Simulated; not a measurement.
# Ho2O2Br2, r2SCAN with spin-orbit coupling: a self-consistent calculation at fixed positions

Program: an electronic-structure code (development build), plane waves with its own PAW datasets. The cell is a known structure type with other elements put in, at an estimated volume. It was generated, and needn't be a real material.

## Input

Lengths are in Å, energies in eV and positions fractional. Keys for the starting density, mixing and convergence are left out.

```yaml
crystal:
  lattice:
    - [4.031918, 0.0, 0.0]
    - [0.0, 4.031918, 0.0]
    - [0.0, 0.0, 7.589669]
  atoms:
    - { symbol: Ho, position: [0.0, 0.5, 0.16], spin: 4, spin_axis: [0.80831, -0.13815, -0.57232] }
    - { symbol: Ho, position: [0.5, 0.0, 0.84], spin: 4, spin_axis: [0.80831, -0.13815, -0.57232] }
    - { symbol: O, position: [0.0, 0.0, 0.0] }
    - { symbol: O, position: [0.5, 0.5, 0.0] }
    - { symbol: Br, position: [0.0, 0.5, 0.64] }
    - { symbol: Br, position: [0.5, 0.0, 0.36] }
kpoints:
  mp_grid: { grid: [5, 5, 3], shift: [0.5, 0.5, 0.0] }
magnetization:
  noncollinear: true
  spin_orbit: true
scf:
  occupations: { method: methfessel_paxton, width: 0.0136 }
hamiltonian:
  pseudopotentials: { kind: paw_fr }
  xc: r2scan
basis:
  ecutwfc: 500
```

## Result

- Free energy: -29350.7887 eV per cell, -4891.7981 eV per atom (its zero depends on the PAW datasets)
- Energy extrapolated to zero smearing: -29350.7887 eV per cell
- Valence electrons: 68
- k-points at the start of the run: 38
- Spin: spinor wavefunctions
- Total spin moment of the cell: about (6.4, -1.1, -4.5) μB

Electrons near each atom are the smooth valence density's integral over a sphere (radii in Å: Ho 1.40, O 0.95, Br 1.40). The spheres may overlap, only waves up to 11 Å⁻¹ are summed, and the values aren't ionic charges. The spin moments are the program's own, under a smooth weight round each atom that overlaps its neighbours', so an atom can show some of a neighbour's spin and they needn't add up to the total.

| Atom | Electrons | Spin moment (x, y, z), μB |
|---|---|---|
| Ho 1 | 18.63 | 3.08, -0.53, -2.18 |
| Ho 2 | 18.63 | 3.08, -0.53, -2.18 |
| O 3 | 5.70 | 0.07, -0.01, -0.05 |
| O 4 | 5.70 | 0.07, -0.01, -0.05 |
| Br 5 | 6.14 | 0.00, 0.00, 0.00 |
| Br 6 | 6.14 | 0.00, 0.00, 0.00 |

Long-wave Fourier components of the smooth valence density, as its integral over the cell times exp(-iG·r), in electrons:

| h k l | d, Å | Re | Im |
|---|---|---|---|
| 0 0 1 | 7.590 | 24.3 | 0.00 |
| 0 0 2 | 3.795 | -4.13 | 0.00 |
| 0 1 1 | 3.561 | 0.00 | 19.1 |
| 0 1 -1 | 3.561 | 0.00 | -19.1 |
| 1 0 1 | 3.561 | 0.00 | -19.1 |
| 1 0 -1 | 3.561 | 0.00 | 19.1 |
| 1 1 0 | 2.851 | -22.2 | 0.00 |
| 1 -1 0 | 2.851 | -22.2 | 0.00 |
| 0 1 2 | 2.763 | 0.00 | 27.7 |
| 0 1 -2 | 2.763 | 0.00 | -27.7 |
| 1 0 2 | 2.763 | 0.00 | -27.7 |
| 1 0 -2 | 2.763 | 0.00 | 27.7 |
| 1 1 1 | 2.669 | -1.91 | 0.00 |
| 1 1 -1 | 2.669 | -1.91 | 0.00 |

This state isn't known to be the ground state. An open f shell has many self-consistent states, and a run often ends in a higher one.
